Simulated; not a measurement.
# CuC2N2S2Hg, PBE: a self-consistent calculation at fixed positions

Program: an electronic-structure code (development build), plane waves with its own PAW datasets. The cell is a crystal's, with a point defect. It was generated, and needn't be a real material.

## Input

Lengths are in Å, energies in eV and positions fractional. Keys for the starting density, mixing and convergence are left out.

```yaml
crystal:
  lattice:
    - [4.429995, -0.031385, -0.092589]
    - [1.836917, 5.660393, 0.001754]
    - [0.44029, 1.251543, 6.387209]
  atoms:
    - { symbol: Cu, position: [0.008456, 0.990464, 0.000524] }
    - { symbol: C, position: [0.215995, 0.520541, 0.79226] }
    - { symbol: C, position: [0.767239, 0.484176, 0.215437] }
    - { symbol: "N", position: [0.853723, 0.284753, 0.159725] }
    - { symbol: "N", position: [0.173916, 0.712339, 0.843202] }
    - { symbol: S, position: [0.324321, 0.222224, 0.715774] }
    - { symbol: S, position: [0.682779, 0.779548, 0.29046] }
    - { symbol: Hg, position: [0.923622, 0.997265, 0.514788] }
kpoints:
  mp_grid: { grid: [4, 3, 3], shift: [0.5, 0.5, 0.0] }
magnetization:
  spin_polarized: false
scf:
  occupations: { method: fermi_dirac }
  lower_state_search: "off"
hamiltonian:
  pseudopotentials: { kind: paw }
  xc: pbe
basis:
  ecutwfc: 420
```

## Result

- Free energy: -23507.9928 eV per cell, -2938.4991 eV per atom (its zero depends on the PAW datasets)
- Energy extrapolated to zero smearing: -23507.9641 eV per cell
- Valence electrons: 69
- k-points at the start of the run: 18
- Spin: not polarised

Electrons near each atom are the smooth valence density's integral over a sphere (radii in Å: Cu 1.40, C 1.06, N 1.02, S 1.32, Hg 1.40). The spheres may overlap, only waves up to 11 Å⁻¹ are summed, and the values aren't ionic charges.

| Atom | Electrons |
|---|---|
| Cu 1 | 18.24 |
| C 2 | 4.42 |
| C 3 | 4.28 |
| N 4 | 5.09 |
| N 5 | 5.21 |
| S 6 | 5.25 |
| S 7 | 5.32 |
| Hg 8 | 18.50 |

Long-wave Fourier components of the smooth valence density, as its integral over the cell times exp(-iG·r), in electrons:

| h k l | d, Å | Re | Im |
|---|---|---|---|
| 0 0 1 | 6.386 | 4.37 | 1.52 |
| 0 1 0 | 5.560 | 27.5 | 1.39 |
| 0 1 1 | 4.681 | -1.68 | 2.07 |
| 1 0 0 | 4.224 | 32.0 | 6.02 |
| 1 1 0 | 3.986 | 27.5 | 7.05 |
| 0 1 -1 | 3.832 | -1.15 | -0.62 |
| 1 1 1 | 3.593 | -4.37 | -5.42 |
| 1 0 -1 | 3.551 | -9.22 | -8.53 |
| 1 0 1 | 3.496 | 21.0 | -6.97 |
| 1 1 -1 | 3.204 | 17.9 | -7.42 |
| 0 0 2 | 3.193 | 16.0 | -2.06 |
| 0 1 2 | 3.043 | 22.1 | -1.37 |
| 1 -1 0 | 2.963 | 22.2 | 4.35 |
| 1 -1 -1 | 2.818 | -0.97 | -7.11 |

This state isn't known to be the ground state.
